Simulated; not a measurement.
# Pd3Tb3Sn3, a composed functional: a self-consistent calculation at fixed positions

Program: an electronic-structure code (development build), plane waves with its own PAW datasets. The cell is a known structure type with other elements put in, then strained and with its atoms displaced. It was generated, and needn't be a real material.

## Input

Lengths are in Å, energies in eV and positions fractional. Keys for the starting density, mixing and convergence are left out.

```yaml
crystal:
  lattice:
    - [7.305849, 0.061428, -0.12139]
    - [-3.599726, 6.104024, -0.005044]
    - [-0.070258, -0.043934, 4.328316]
  atoms:
    - { symbol: Pd, position: [0.015876, 0.01559, 0.994566] }
    - { symbol: Tb, position: [0.585762, 0.997135, 0.004871] }
    - { symbol: Tb, position: [0.416283, 0.421978, 0.997023] }
    - { symbol: Tb, position: [0.987406, 0.583487, 0.000155] }
    - { symbol: Sn, position: [0.243473, 0.987704, 0.50193] }
    - { symbol: Sn, position: [0.756148, 0.74389, 0.496932] }
    - { symbol: Sn, position: [0.992637, 0.242326, 0.511674] }
    - { symbol: Pd, position: [0.343426, 0.669567, 0.48977] }
    - { symbol: Pd, position: [0.664579, 0.321337, 0.499591] }
kpoints:
  mp_grid: { grid: [3, 3, 4], shift: [0.5, 0.0, 0.5] }
magnetization:
  spin_polarized: false
scf:
  occupations: { method: fermi_dirac }
  lower_state_search: standard
hamiltonian:
  pseudopotentials: { kind: paw }
  xc: { exchange: r2scan, correlation: pbe }
basis:
  ecutwfc: 500
```

## Result

- Free energy: -68928.7584 eV per cell, -7658.7509 eV per atom (its zero depends on the PAW datasets)
- Energy extrapolated to zero smearing: -68928.5770 eV per cell
- Valence electrons: 153
- k-points at the start of the run: 18
- Spin: not polarised

Electrons near each atom are the smooth valence density's integral over a sphere (radii in Å: Pd 1.40, Tb 1.40, Sn 1.40). The spheres may overlap, only waves up to 11 Å⁻¹ are summed, and the values aren't ionic charges.

| Atom | Electrons |
|---|---|
| Pd 1 | 17.48 |
| Tb 2 | 16.79 |
| Tb 3 | 16.79 |
| Tb 4 | 16.79 |
| Sn 5 | 12.40 |
| Sn 6 | 12.40 |
| Sn 7 | 12.40 |
| Pd 8 | 17.44 |
| Pd 9 | 17.46 |

Long-wave Fourier components of the smooth valence density, as its integral over the cell times exp(-iG·r), in electrons:

| h k l | d, Å | Re | Im |
|---|---|---|---|
| 1 0 0 | 6.321 | -0.09 | 0.88 |
| 1 -1 0 | 6.229 | 0.31 | -0.13 |
| 0 1 0 | 6.133 | 1.07 | -0.28 |
| 0 0 1 | 4.326 | -2.67 | 0.03 |
| 2 -1 0 | 3.651 | 15.7 | -11.8 |
| 1 0 -1 | 3.636 | 7.78 | -2.72 |
| 1 1 0 | 3.593 | 15.6 | 2.08 |
| 1 -1 -1 | 3.583 | 8.52 | -1.31 |
| 0 1 -1 | 3.570 | 4.34 | -1.48 |
| 1 -2 0 | 3.543 | 10.7 | 5.57 |
| 1 -1 1 | 3.525 | 9.16 | 1.22 |
| 1 0 1 | 3.507 | 7.64 | 0.79 |
| 0 1 1 | 3.502 | 7.81 | -0.62 |
| 2 0 0 | 3.160 | 16.3 | 0.59 |

This state isn't known to be the ground state.
